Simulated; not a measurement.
# Ni2F12Pt2, PBE +U: a self-consistent calculation at fixed positions

Program: an electronic-structure code (development build), plane waves with its own PAW datasets. The cell matches entry 1536617 of the Crystallography Open Database, at 0.976 times its volume per atom.

## Input

Lengths are in Å, energies in eV and positions fractional. Keys for the starting density, mixing and convergence are left out.

```yaml
crystal:
  lattice:
    - [0.0, 2.8236202, 9.04720315]
    - [-2.4453241, -1.4118101, 9.04720315]
    - [2.4453241, -1.4118101, 9.04720315]
  atoms:
    - { symbol: Ni, position: [0.25, 0.25, 0.25] }
    - { symbol: Ni, position: [0.75, 0.75, 0.75] }
    - { symbol: F, position: [0.4935, 0.1335, 0.7485] }
    - { symbol: F, position: [0.9935, 0.6335, 0.2485] }
    - { symbol: F, position: [0.2485, 0.9935, 0.6335] }
    - { symbol: F, position: [0.7485, 0.4935, 0.1335] }
    - { symbol: F, position: [0.1335, 0.7485, 0.4935] }
    - { symbol: F, position: [0.6335, 0.2485, 0.9935] }
    - { symbol: F, position: [0.0065, 0.3665, 0.7515] }
    - { symbol: F, position: [0.5065, 0.8665, 0.2515] }
    - { symbol: F, position: [0.2515, 0.5065, 0.8665] }
    - { symbol: F, position: [0.7515, 0.0065, 0.3665] }
    - { symbol: F, position: [0.3665, 0.7515, 0.0065] }
    - { symbol: F, position: [0.8665, 0.2515, 0.5065] }
    - { symbol: Pt, position: [0.0, 0.0, 0.0] }
    - { symbol: Pt, position: [0.5, 0.5, 0.5] }
kpoints:
  mp_grid: { grid: [4, 4, 4], shift: [0.0, 0.0, 0.0] }
magnetization:
  spin_polarized: true
scf:
  occupations: { method: fermi_dirac, width: 0.0121 }
hamiltonian:
  pseudopotentials: { kind: paw }
  xc: pbe
  hubbard:
    projectors: all-electron-ortho-atomic
    sites: [{ species: Ni, l: d, u_eff: 5.3 }]
basis:
  ecutwfc: 420
```

## Result

- Free energy: -46413.5510 eV per cell, -2900.8469 eV per atom (its zero depends on the PAW datasets)
- Energy extrapolated to zero smearing: -46413.5510 eV per cell
- Valence electrons: 156
- k-points at the start of the run: 14
- Spin: collinear
- Total spin moment of the cell: about 4.0 μB

Electrons near each atom are the smooth valence density's integral over a sphere (radii in Å: Ni 1.38, F 0.96, Pt 1.40). The spheres may overlap, only waves up to 11 Å⁻¹ are summed, and the values aren't ionic charges. The spin moments are the program's own, from other spheres that don't overlap.

| Atom | Electrons | Spin moment, μB |
|---|---|---|
| Ni 1 | 17.97 | 1.71 |
| Ni 2 | 17.97 | 1.71 |
| F 3 | 6.79 | 0.03 |
| F 4 | 6.79 | 0.03 |
| F 5 | 6.79 | 0.03 |
| F 6 | 6.79 | 0.03 |
| F 7 | 6.79 | 0.03 |
| F 8 | 6.79 | 0.03 |
| F 9 | 6.79 | 0.03 |
| F 10 | 6.79 | 0.03 |
| F 11 | 6.79 | 0.03 |
| F 12 | 6.79 | 0.03 |
| F 13 | 6.79 | 0.03 |
| F 14 | 6.79 | 0.03 |
| Pt 15 | 18.10 | 0.03 |
| Pt 16 | 18.10 | 0.03 |

Long-wave Fourier components of the smooth valence density, as its integral over the cell times exp(-iG·r), in electrons:

| h k l | d, Å | Re | Im |
|---|---|---|---|
| 2 2 2 | 4.524 | -2.71 | 0.00 |
| 1 1 0 | 4.043 | -1.61 | 0.00 |
| 1 0 1 | 4.043 | -1.61 | 0.00 |
| 0 1 1 | 4.043 | -1.61 | 0.00 |
| 1 2 1 | 3.593 | 62.1 | 0.00 |
| 2 1 1 | 3.593 | 62.1 | 0.00 |
| 1 1 2 | 3.593 | 62.1 | 0.00 |
| 3 3 2 | 2.648 | 36.0 | 0.00 |
| 2 3 3 | 2.648 | 36.0 | 0.00 |
| 3 2 3 | 2.648 | 36.0 | 0.00 |
| 0 1 -1 | 2.445 | 14.2 | 0.00 |
| 1 -1 0 | 2.445 | 14.2 | 0.00 |
| 1 0 -1 | 2.445 | 14.2 | 0.00 |
| 3 4 3 | 2.285 | -8.85 | 0.00 |

This state isn't known to be the ground state.
